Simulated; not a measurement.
# F3, r2SCAN: a self-consistent calculation at fixed positions

Program: an electronic-structure code (development build), plane waves with its own PAW datasets. The cell is a crystal's, with a point defect. It was generated, and needn't be a real material.

## Input

Lengths are in Å, energies in eV and positions fractional. Keys for the starting density, mixing and convergence are left out.

```yaml
crystal:
  lattice:
    - [3.839828, 0.134255, 0.077872]
    - [0.134255, 3.782652, -0.05856]
    - [0.077872, -0.05856, 3.846031]
  atoms:
    - { symbol: F, position: [0.518162, 0.003491, 0.000886] }
    - { symbol: F, position: [0.991384, 0.525392, 0.922898] }
    - { symbol: F, position: [0.979825, 0.015151, 0.513471] }
kpoints:
  mp_grid: { grid: [5, 5, 5], shift: [0.5, 0.0, 0.5] }
magnetization:
  spin_polarized: false
scf:
  occupations: { method: fermi_dirac }
  lower_state_search: "off"
hamiltonian:
  pseudopotentials: { kind: paw }
  xc: r2scan
basis:
  ecutwfc: 500
```

## Result

- Free energy: -2416.2662 eV per cell, -805.4221 eV per atom (its zero depends on the PAW datasets)
- Energy extrapolated to zero smearing: -2416.0756 eV per cell
- Valence electrons: 21
- k-points at the start of the run: 63
- Spin: not polarised

Electrons near each atom are the smooth valence density's integral over a sphere (radii in Å: F 0.96). The spheres may overlap, only waves up to 11 Å⁻¹ are summed, and the values aren't ionic charges.

| Atom | Electrons |
|---|---|
| F 1 | 6.25 |
| F 2 | 6.24 |
| F 3 | 6.24 |

Long-wave Fourier components of the smooth valence density, as its integral over the cell times exp(-iG·r), in electrons:

| h k l | d, Å | Re | Im |
|---|---|---|---|
| 0 0 1 | 3.842 | 5.17 | 3.18 |
| 1 0 0 | 3.830 | 5.78 | 1.72 |
| 0 1 0 | 3.774 | 5.84 | 0.25 |
| 1 1 0 | 2.790 | -4.94 | 1.37 |
| 1 0 1 | 2.772 | -5.68 | 2.96 |
| 0 1 -1 | 2.738 | -3.99 | 2.96 |
| 1 0 -1 | 2.657 | -5.22 | -2.52 |
| 0 1 1 | 2.649 | -4.57 | -0.82 |
| 1 -1 0 | 2.597 | -4.85 | 0.48 |
| 1 1 1 | 2.264 | -12.6 | -0.76 |
| 1 1 -1 | 2.251 | -12.1 | 2.44 |
| 1 -1 1 | 2.205 | -11.6 | -2.88 |
| 1 -1 -1 | 2.102 | -11.8 | 0.22 |
| 0 0 2 | 1.921 | 9.35 | 2.34 |

This state isn't known to be the ground state.
